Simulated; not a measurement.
# Ag3BO3Si, B3LYP: a self-consistent calculation at fixed positions

Program: an electronic-structure code (development build), plane waves with its own PAW datasets. The cell is a crystal's, with a point defect. It was generated, and needn't be a real material.

## Input

Lengths are in Å, energies in eV and positions fractional. Keys for the starting density, mixing and convergence are left out.

```yaml
crystal:
  lattice:
    - [5.282181, 3.0424, 1.160681]
    - [-5.312723, 3.058164, 1.254596]
    - [-0.001619, -6.095163, 1.19398]
  atoms:
    - { symbol: Ag, position: [0.484279, 0.47903, 0.979643] }
    - { symbol: Ag, position: [0.988218, 0.500997, 0.497624] }
    - { symbol: Ag, position: [0.502897, 0.996924, 0.49769] }
    - { symbol: B, position: [0.985347, 0.015686, 0.989743] }
    - { symbol: O, position: [0.872401, 0.144785, 0.013331] }
    - { symbol: O, position: [0.016936, 0.863801, 0.136237] }
    - { symbol: O, position: [0.180471, 0.04735, 0.909364] }
    - { symbol: Si, position: [0.413124, 0.505075, 0.452389] }
kpoints:
  mp_grid: { grid: [3, 3, 3], shift: [0, 0, 0] }
magnetization:
  spin_polarized: false
scf:
  occupations: { method: fermi_dirac }
hamiltonian:
  pseudopotentials: { kind: paw }
  xc: b3lyp
basis:
  ecutwfc: 420
```

## Result

The hybrid ran on the mesh above. Its free energy and density were then corrected to a 5×5×5 mesh, by adding the change that a BLYP run showed between the two meshes.

- Free energy: -25307.9460 eV per cell, -3163.4932 eV per atom (its zero depends on the PAW datasets)
- Valence electrons: 82
- k-points at the start of the run: 14
- Spin: not polarised

Electrons near each atom are the smooth valence density's integral over a sphere (radii in Å: Ag 1.40, B 1.15, O 0.95, Si 1.40). The spheres may overlap, only waves up to 11 Å⁻¹ are summed, and the values aren't ionic charges.

| Atom | Electrons |
|---|---|
| Ag 1 | 17.93 |
| Ag 2 | 17.92 |
| Ag 3 | 17.97 |
| B 4 | 5.47 |
| O 5 | 6.02 |
| O 6 | 5.65 |
| O 7 | 5.75 |
| Si 8 | 4.08 |

Long-wave Fourier components of the smooth valence density, as its integral over the cell times exp(-iG·r), in electrons:

| h k l | d, Å | Re | Im |
|---|---|---|---|
| 1 -1 0 | 5.297 | -5.97 | -2.59 |
| 0 1 -1 | 5.291 | -5.40 | -4.33 |
| 1 0 -1 | 5.277 | -4.96 | 2.11 |
| 0 1 0 | 3.378 | -2.70 | -2.94 |
| 0 0 1 | 3.353 | -1.60 | -0.38 |
| 1 0 0 | 3.342 | -3.11 | -2.09 |
| 1 -2 1 | 3.060 | -14.1 | 0.55 |
| 2 -1 -1 | 3.052 | -14.0 | 3.34 |
| 1 1 -2 | 3.049 | -13.2 | -0.07 |
| 1 -1 -1 | 2.853 | 40.8 | -2.48 |
| 1 1 -1 | 2.837 | 39.1 | 1.79 |
| 1 -1 1 | 2.814 | 39.5 | 0.59 |
| 2 -2 0 | 2.648 | 29.8 | -7.88 |
| 0 2 -2 | 2.646 | 31.1 | -10.3 |

This state isn't known to be the ground state.
